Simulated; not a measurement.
# O8W2Co2, PBE: a self-consistent calculation at fixed positions

Program: an electronic-structure code (development build), plane waves with its own PAW datasets. The cell is strained, with displaced atoms. It was generated, and needn't be a real material.

## Input

Lengths are in Å, energies in eV and positions fractional. Keys for the starting density, mixing and convergence are left out.

```yaml
crystal:
  lattice:
    - [4.715331, -0.001142, -0.11418]
    - [-0.001391, 5.97026, -0.083556]
    - [-0.121068, -0.072746, 4.997448]
  atoms:
    - { symbol: O, position: [0.255034, 0.36378, 0.415045] }
    - { symbol: O, position: [0.723992, 0.3682, 0.097361] }
    - { symbol: O, position: [0.767092, 0.632549, 0.608941] }
    - { symbol: O, position: [0.255944, 0.600649, 0.893707] }
    - { symbol: W, position: [0.963473, 0.175599, 0.250365] }
    - { symbol: W, position: [0.999069, 0.837243, 0.770231] }
    - { symbol: O, position: [0.220623, 0.105927, 0.94155] }
    - { symbol: O, position: [0.809993, 0.090671, 0.605696] }
    - { symbol: O, position: [0.766296, 0.887594, 0.086506] }
    - { symbol: O, position: [0.212729, 0.892429, 0.443346] }
    - { symbol: Co, position: [0.467053, 0.677991, 0.258929] }
    - { symbol: Co, position: [0.510566, 0.324296, 0.736412] }
kpoints:
  mp_grid: { grid: [4, 3, 4], shift: [0.5, 0.0, 0.0] }
magnetization:
  spin_polarized: false
scf:
  occupations: { method: fermi_dirac, width: 0.0347 }
  lower_state_search: "off"
hamiltonian:
  pseudopotentials: { kind: paw }
  xc: pbe
basis:
  ecutwfc: 420
```

## Result

- Free energy: -35558.3140 eV per cell, -2963.1928 eV per atom (its zero depends on the PAW datasets)
- Energy extrapolated to zero smearing: -35558.2908 eV per cell
- Valence electrons: 110
- k-points at the start of the run: 24
- Spin: not polarised

Electrons near each atom are the smooth valence density's integral over a sphere (radii in Å: O 0.95, W 1.40, Co 1.39). The spheres may overlap, only waves up to 11 Å⁻¹ are summed, and the values aren't ionic charges.

| Atom | Electrons |
|---|---|
| O 1 | 5.65 |
| O 2 | 5.75 |
| O 3 | 5.72 |
| O 4 | 5.62 |
| W 5 | 13.07 |
| W 6 | 13.34 |
| O 7 | 5.68 |
| O 8 | 5.76 |
| O 9 | 5.71 |
| O 10 | 5.69 |
| Co 11 | 16.31 |
| Co 12 | 16.43 |

Long-wave Fourier components of the smooth valence density, as its integral over the cell times exp(-iG·r), in electrons:

| h k l | d, Å | Re | Im |
|---|---|---|---|
| 0 1 0 | 5.968 | -0.60 | -0.54 |
| 0 0 1 | 4.992 | -0.64 | 1.43 |
| 1 0 0 | 4.711 | -4.81 | -0.06 |
| 0 1 -1 | 3.884 | -5.58 | 0.02 |
| 0 1 1 | 3.776 | 7.47 | 0.12 |
| 1 -1 0 | 3.701 | 20.7 | 1.86 |
| 1 1 0 | 3.695 | 27.5 | 2.89 |
| 1 0 -1 | 3.512 | 2.44 | -0.26 |
| 1 0 1 | 3.346 | -1.23 | 2.55 |
| 1 1 -1 | 3.052 | 32.0 | 2.30 |
| 1 -1 -1 | 3.002 | -35.4 | -3.70 |
| 0 2 0 | 2.984 | -18.1 | 1.34 |
| 1 -1 1 | 2.944 | 32.5 | 3.62 |
| 1 1 1 | 2.894 | -30.7 | -1.16 |

This state isn't known to be the ground state.
